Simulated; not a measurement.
# Hg4, PBE: a self-consistent calculation at fixed positions

Program: an electronic-structure code (development build), plane waves with its own PAW datasets. The cell is a crystal's, with a point defect. It was generated, and needn't be a real material.

## Input

Lengths are in Å, energies in eV and positions fractional. Keys for the starting density, mixing and convergence are left out.

```yaml
crystal:
  lattice:
    - [-3.12735, 3.146942, 3.134105]
    - [3.124277, -3.133881, 3.11797]
    - [3.109522, 3.116053, -3.121043]
  atoms:
    - { symbol: Hg, position: [0.516013, 0.466871, 0.481239] }
    - { symbol: Hg, position: [0.494918, 0.997802, 0.975181] }
    - { symbol: Hg, position: [0.99117, 0.973559, 0.498954] }
    - { symbol: Hg, position: [0.973333, 0.485996, 0.00251] }
kpoints:
  mp_grid: { grid: [4, 4, 4], shift: [0.0, 0.0, 0.0] }
magnetization:
  spin_polarized: false
scf:
  occupations: { method: tetrahedron }
  lower_state_search: "off"
hamiltonian:
  pseudopotentials: { kind: paw }
  xc: pbe
basis:
  ecutwfc: 420
```

## Result

- Free energy: -55253.7662 eV per cell, -13813.4416 eV per atom (its zero depends on the PAW datasets)
- Valence electrons: 80
- k-points at the start of the run: 36
- Spin: not polarised

Electrons near each atom are the smooth valence density's integral over a sphere (radii in Å: Hg 1.40). The spheres may overlap, only waves up to 11 Å⁻¹ are summed, and the values aren't ionic charges.

| Atom | Electrons |
|---|---|
| Hg 1 | 18.50 |
| Hg 2 | 18.51 |
| Hg 3 | 18.50 |
| Hg 4 | 18.51 |

Long-wave Fourier components of the smooth valence density, as its integral over the cell times exp(-iG·r), in electrons:

| h k l | d, Å | Re | Im |
|---|---|---|---|
| 1 0 0 | 4.434 | -0.16 | 4.61 |
| 1 -1 0 | 4.431 | -0.80 | -8.12 |
| 1 0 -1 | 4.417 | -0.50 | 0.64 |
| 0 1 -1 | 4.415 | 0.06 | -4.97 |
| 0 1 0 | 4.412 | 0.18 | -1.83 |
| 0 0 1 | 4.406 | -0.09 | 0.24 |
| 1 -1 1 | 3.131 | -51.2 | 0.73 |
| 1 1 -1 | 3.126 | -50.8 | -4.66 |
| 1 -1 -1 | 3.117 | -50.1 | 7.38 |
| 2 -1 0 | 2.563 | 1.19 | 1.59 |
| 2 0 -1 | 2.559 | -0.10 | 4.99 |
| 2 -1 -1 | 2.556 | -1.13 | -8.67 |
| 1 -2 1 | 2.555 | -0.32 | -3.28 |
| 1 0 1 | 2.552 | 0.09 | -0.85 |

This state isn't known to be the ground state.
